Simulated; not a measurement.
# K2MnSe2O6, PBEsol: a self-consistent calculation at fixed positions

Program: an electronic-structure code (development build), plane waves with its own PAW datasets. The cell is strained, with displaced atoms. It was generated, and needn't be a real material.

## Input

Lengths are in Å, energies in eV and positions fractional. Keys for the starting density, mixing and convergence are left out.

```yaml
crystal:
  lattice:
    - [2.794956, 4.84575, -0.005539]
    - [-2.789742, 4.842739, 0.000466]
    - [-0.008392, -3.232742, 6.191506]
  atoms:
    - { symbol: K, position: [0.191676, 0.178149, 0.583896] }
    - { symbol: K, position: [0.780425, 0.787591, 0.380115] }
    - { symbol: Mn, position: [0.007787, 0.97024, 0.998043] }
    - { symbol: Se, position: [0.64187, 0.605962, 0.883372] }
    - { symbol: Se, position: [0.322798, 0.409115, 0.08199] }
    - { symbol: O, position: [0.722452, 0.277989, 0.78282] }
    - { symbol: O, position: [0.713595, 0.784463, 0.741703] }
    - { symbol: O, position: [0.240512, 0.759443, 0.763688] }
    - { symbol: O, position: [0.261251, 0.732026, 0.264212] }
    - { symbol: O, position: [0.723811, 0.242698, 0.217891] }
    - { symbol: O, position: [0.204676, 0.265841, 0.23061] }
kpoints:
  mp_grid: { grid: [4, 4, 3], shift: [0.5, 0.5, 0.5] }
magnetization:
  spin_polarized: false
scf:
  occupations: { method: fermi_dirac, width: 0.1292 }
  lower_state_search: "off"
hamiltonian:
  pseudopotentials: { kind: paw }
  xc: pbesol
basis:
  ecutwfc: 420
```

## Result

- Free energy: -21109.1869 eV per cell, -1919.0170 eV per atom (its zero depends on the PAW datasets)
- Energy extrapolated to zero smearing: -21109.0124 eV per cell
- Valence electrons: 101
- k-points at the start of the run: 24
- Spin: not polarised

Electrons near each atom are the smooth valence density's integral over a sphere (radii in Å: K 1.40, Mn 1.40, Se 1.40, O 0.95). The spheres may overlap, only waves up to 11 Å⁻¹ are summed, and the values aren't ionic charges.

| Atom | Electrons |
|---|---|
| K 1 | 7.87 |
| K 2 | 7.86 |
| Mn 3 | 14.24 |
| Se 4 | 16.43 |
| Se 5 | 15.75 |
| O 6 | 5.86 |
| O 7 | 5.54 |
| O 8 | 5.56 |
| O 9 | 5.69 |
| O 10 | 5.52 |
| O 11 | 5.51 |

Long-wave Fourier components of the smooth valence density, as its integral over the cell times exp(-iG·r), in electrons:

| h k l | d, Å | Re | Im |
|---|---|---|---|
| 0 0 1 | 6.190 | 26.9 | 1.25 |
| 1 1 -1 | 4.689 | 1.59 | 2.76 |
| 0 1 0 | 4.682 | -4.79 | 3.88 |
| 1 0 0 | 4.681 | 0.70 | -1.92 |
| 1 0 -1 | 4.296 | 13.2 | 2.76 |
| 1 1 0 | 4.293 | 10.8 | -0.15 |
| 0 1 -1 | 4.287 | 3.44 | -0.97 |
| 1 1 -2 | 3.353 | -15.7 | 0.92 |
| 0 1 1 | 3.351 | -18.2 | 0.07 |
| 1 0 1 | 3.347 | -14.6 | -4.88 |
| 0 0 2 | 3.095 | -5.87 | 2.47 |
| 1 0 -2 | 2.950 | 33.3 | -2.72 |
| 1 1 1 | 2.946 | 32.4 | 6.54 |
| 0 1 -2 | 2.944 | 27.9 | -1.20 |

This state isn't known to be the ground state.
